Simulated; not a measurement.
# Sr16N8, r2SCAN: a self-consistent calculation at fixed positions

Program: an electronic-structure code (development build), plane waves with its own PAW datasets. The cell is disordered. It was generated, and needn't be a real material.

## Input

Lengths are in Å, energies in eV and positions fractional. Keys for the starting density, mixing and convergence are left out.

```yaml
crystal:
  lattice:
    - [7.862845, -2.143443, -1.267669]
    - [-0.522963, 9.447961, -1.107018]
    - [1.374852, 0.487103, 8.641593]
  atoms:
    - { symbol: Sr, position: [0.953789, 0.05011, 0.803246] }
    - { symbol: Sr, position: [0.121778, 0.79447, 0.93782] }
    - { symbol: Sr, position: [0.092942, 0.83866, 0.323746] }
    - { symbol: Sr, position: [0.583934, 0.857372, 0.950915] }
    - { symbol: Sr, position: [0.116154, 0.28651, 0.135099] }
    - { symbol: Sr, position: [0.662165, 0.60264, 0.615912] }
    - { symbol: Sr, position: [0.484128, 0.021257, 0.481311] }
    - { symbol: Sr, position: [0.275313, 0.652096, 0.556703] }
    - { symbol: Sr, position: [0.315805, 0.305575, 0.538339] }
    - { symbol: Sr, position: [0.90085, 0.456393, 0.37576] }
    - { symbol: Sr, position: [0.736464, 0.593306, 0.081846] }
    - { symbol: Sr, position: [0.912269, 0.108328, 0.428781] }
    - { symbol: Sr, position: [0.515876, 0.266933, 0.210425] }
    - { symbol: Sr, position: [0.358923, 0.499967, 0.881776] }
    - { symbol: Sr, position: [0.59577, 0.191668, 0.837976] }
    - { symbol: Sr, position: [0.952909, 0.453804, 0.76092] }
    - { symbol: "N", position: [0.773479, 0.836925, 0.272784] }
    - { symbol: "N", position: [0.252729, 0.646942, 0.130452] }
    - { symbol: "N", position: [0.778609, 0.161556, 0.168372] }
    - { symbol: "N", position: [0.381262, 0.001183, 0.073579] }
    - { symbol: "N", position: [0.025536, 0.524921, 0.081899] }
    - { symbol: "N", position: [0.250986, 0.907777, 0.681328] }
    - { symbol: "N", position: [0.696377, 0.860647, 0.504727] }
    - { symbol: "N", position: [0.293681, 0.212632, 0.910792] }
kpoints:
  mp_grid: { grid: [3, 2, 2], shift: [0.0, 0.5, 0.0] }
magnetization:
  spin_polarized: false
scf:
  occupations: { method: fermi_dirac }
  lower_state_search: "off"
hamiltonian:
  pseudopotentials: { kind: paw }
  xc: r2scan
basis:
  ecutwfc: 500
```

## Result

- Free energy: -59946.0634 eV per cell, -2497.7526 eV per atom (its zero depends on the PAW datasets)
- Energy extrapolated to zero smearing: -59945.7791 eV per cell
- Valence electrons: 200
- k-points at the start of the run: 6
- Spin: not polarised

Electrons near each atom are the smooth valence density's integral over a sphere (radii in Å: Sr 1.40, N 1.02). The spheres may overlap, only waves up to 11 Å⁻¹ are summed, and the values aren't ionic charges.

| Atom | Electrons |
|---|---|
| Sr 1 | 8.02 |
| Sr 2 | 8.11 |
| Sr 3 | 8.05 |
| Sr 4 | 8.03 |
| Sr 5 | 8.11 |
| Sr 6 | 8.13 |
| Sr 7 | 8.09 |
| Sr 8 | 8.15 |
| Sr 9 | 8.13 |
| Sr 10 | 8.13 |
| Sr 11 | 8.12 |
| Sr 12 | 8.14 |
| Sr 13 | 8.12 |
| Sr 14 | 8.18 |
| Sr 15 | 8.07 |
| Sr 16 | 8.14 |
| N 17 | 4.41 |
| N 18 | 4.43 |
| N 19 | 4.47 |
| N 20 | 4.45 |
| N 21 | 4.55 |
| N 22 | 4.47 |
| N 23 | 4.44 |
| N 24 | 4.49 |

Long-wave Fourier components of the smooth valence density, as the integral over the cell of the density times exp(-iG·r), in electrons:

| h k l | d, Å | Re | Im |
|---|---|---|---|
| 0 1 0 | 9.085 | -0.96 | -1.86 |
| 0 0 1 | 8.737 | 7.34 | -0.76 |
| 1 0 0 | 7.882 | 3.12 | -4.21 |
| 1 -1 0 | 7.071 | -9.50 | -0.74 |
| 0 1 -1 | 6.552 | -2.30 | 1.07 |
| 0 1 1 | 6.071 | -8.58 | -3.88 |
| 1 0 -1 | 5.967 | -9.43 | 4.16 |
| 1 0 1 | 5.745 | 7.94 | -15.2 |
| 1 -1 1 | 5.565 | -7.89 | 0.01 |
| 1 -1 -1 | 5.430 | 1.51 | -8.41 |
| 1 1 0 | 5.240 | -8.08 | 7.12 |
| 1 1 -1 | 4.638 | -7.27 | -2.83 |
| 1 -2 0 | 4.558 | -2.15 | 6.28 |
| 0 2 0 | 4.542 | 0.93 | -2.85 |

This state isn't known to be the ground state.
